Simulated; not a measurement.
# Ni2TiGa, PBE: a self-consistent calculation at fixed positions

Program: an electronic-structure code (development build), plane waves with its own PAW datasets. The cell is a slab in vacuum. It was generated, and needn't be a real material.

## Input

Lengths are in Å, energies in eV and positions fractional. Keys for the starting density, mixing and convergence are left out.

```yaml
crystal:
  lattice:
    - [4.086336, 0.0, 0.0]
    - [-2.044015, -3.515478, 0.0]
    - [0.0, 0.0, 11.886335]
  atoms:
    - { symbol: Ni, position: [0.242329, 0.685864, 0.037658] }
    - { symbol: Ni, position: [0.954392, 0.064317, 0.180557] }
    - { symbol: Ti, position: [0.57592, 0.405297, 0.094106] }
    - { symbol: Ga, position: [0.295, 0.72845, 0.230227] }
kpoints:
  mp_grid: { grid: [5, 5, 1], shift: [0.0, 0.5, 0.0] }
magnetization:
  spin_polarized: false
scf:
  occupations: { method: fermi_dirac }
  lower_state_search: "off"
hamiltonian:
  pseudopotentials: { kind: paw }
  xc: pbe
basis:
  ecutwfc: 420
```

## Result

- Free energy: -17960.2387 eV per cell, -4490.0597 eV per atom (its zero depends on the PAW datasets)
- Energy extrapolated to zero smearing: -17960.1627 eV per cell
- Valence electrons: 61
- k-points at the start of the run: 13
- Spin: not polarised

Electrons near each atom are the smooth valence density's integral over a sphere (radii in Å: Ni 1.38, Ti 1.40, Ga 1.40). The spheres may overlap, only waves up to 11 Å⁻¹ are summed, and the values aren't ionic charges.

| Atom | Electrons |
|---|---|
| Ni 1 | 17.63 |
| Ni 2 | 17.72 |
| Ti 3 | 11.03 |
| Ga 4 | 12.17 |

Long-wave Fourier components of the smooth valence density, as its integral over the cell times exp(-iG·r), in electrons:

| h k l | d, Å | Re | Im |
|---|---|---|---|
| 0 0 1 | 11.886 | 35.7 | -39.1 |
| 0 0 2 | 5.943 | -3.31 | -32.8 |
| 0 0 3 | 3.962 | -8.83 | -5.03 |
| 1 -1 0 | 3.533 | -7.40 | 11.3 |
| 1 0 0 | 3.533 | 4.77 | -16.1 |
| 0 1 0 | 3.515 | -0.31 | 12.8 |
| 1 -1 1 | 3.387 | 3.11 | 3.26 |
| 1 -1 -1 | 3.387 | -15.8 | 3.83 |
| 1 0 1 | 3.386 | -6.49 | -16.4 |
| 1 0 -1 | 3.386 | 7.23 | -4.36 |
| 0 1 1 | 3.371 | -0.45 | 2.30 |
| 0 1 -1 | 3.371 | -10.4 | 13.6 |
| 1 -1 2 | 3.037 | -4.94 | -10.6 |
| 1 -1 -2 | 3.037 | -12.7 | -3.95 |

This state isn't known to be the ground state.
